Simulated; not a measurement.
# P4Ga4Tl3Al3, r2SCAN: a self-consistent calculation at fixed positions

Program: an electronic-structure code (development build), plane waves with its own PAW datasets. The cell is a stack of two films. It was generated, and needn't be a real material.

## Input

Lengths are in Å, energies in eV and positions fractional. Keys for the starting density, mixing and convergence are left out.

```yaml
crystal:
  lattice:
    - [5.309576, -0.039102, 0.04452]
    - [0.586122, 4.763173, -0.005787]
    - [0.085647, -0.023557, 10.296971]
  atoms:
    - { symbol: P, position: [0.141893, 0.75463, 0.304198] }
    - { symbol: P, position: [0.572733, 0.239118, 0.071847] }
    - { symbol: P, position: [0.333849, 0.443713, 0.454141] }
    - { symbol: P, position: [0.326878, 0.525516, 0.185889] }
    - { symbol: Ga, position: [0.51116, 0.964986, 0.318007] }
    - { symbol: Ga, position: [0.160783, 0.056761, 0.050219] }
    - { symbol: Ga, position: [0.782022, 0.670246, 0.073316] }
    - { symbol: Ga, position: [0.837805, 0.292992, 0.311566] }
    - { symbol: Tl, position: [0.225968, 0.645664, 0.609291] }
    - { symbol: Tl, position: [0.492659, 0.588719, 0.829313] }
    - { symbol: Tl, position: [0.967099, 0.62374, 0.868122] }
    - { symbol: Al, position: [0.706628, 0.610295, 0.603757] }
    - { symbol: Al, position: [0.747903, 0.100243, 0.881841] }
    - { symbol: Al, position: [0.255688, 0.104086, 0.783852] }
kpoints:
  mp_grid: { grid: [4, 4, 2], shift: [0.5, 0.0, 0.5] }
magnetization:
  spin_polarized: false
scf:
  occupations: { method: fermi_dirac, width: 0.1032 }
  lower_state_search: "off"
hamiltonian:
  pseudopotentials: { kind: paw }
  xc: r2scan
basis:
  ecutwfc: 500
```

## Result

- Free energy: -54177.2198 eV per cell, -3869.8014 eV per atom (its zero depends on the PAW datasets)
- Energy extrapolated to zero smearing: -54177.1137 eV per cell
- Valence electrons: 120
- k-points at the start of the run: 16
- Spin: not polarised

Electrons near each atom are the smooth valence density's integral over a sphere (radii in Å: P 1.39, Ga 1.40, Tl 1.40, Al 1.40). The spheres may overlap, only waves up to 11 Å⁻¹ are summed, and the values aren't ionic charges.

| Atom | Electrons |
|---|---|
| P 1 | 5.19 |
| P 2 | 4.96 |
| P 3 | 5.49 |
| P 4 | 5.33 |
| Ga 5 | 12.05 |
| Ga 6 | 11.99 |
| Ga 7 | 12.26 |
| Ga 8 | 11.81 |
| Tl 9 | 12.14 |
| Tl 10 | 11.82 |
| Tl 11 | 11.85 |
| Al 12 | 2.02 |
| Al 13 | 2.51 |
| Al 14 | 2.06 |

Long-wave Fourier components of the smooth valence density, as its integral over the cell times exp(-iG·r), in electrons:

| h k l | d, Å | Re | Im |
|---|---|---|---|
| 0 0 1 | 10.296 | 18.2 | -10.9 |
| 1 0 0 | 5.274 | -0.71 | -2.44 |
| 0 0 2 | 5.148 | -4.87 | 9.15 |
| 0 1 0 | 4.767 | -13.3 | 16.0 |
| 1 0 1 | 4.727 | 19.0 | 11.2 |
| 1 0 -1 | 4.662 | -2.14 | 6.80 |
| 0 1 -1 | 4.333 | 17.1 | 23.3 |
| 0 1 1 | 4.319 | -14.3 | -13.6 |
| 1 1 0 | 3.758 | 0.07 | -7.38 |
| 1 0 2 | 3.716 | -1.73 | -11.5 |
| 1 0 -2 | 3.653 | 20.6 | -0.31 |
| 1 1 1 | 3.540 | -19.9 | -3.99 |
| 1 1 -1 | 3.520 | 0.61 | -17.8 |
| 0 1 -2 | 3.506 | -2.99 | 3.40 |

This state isn't known to be the ground state.
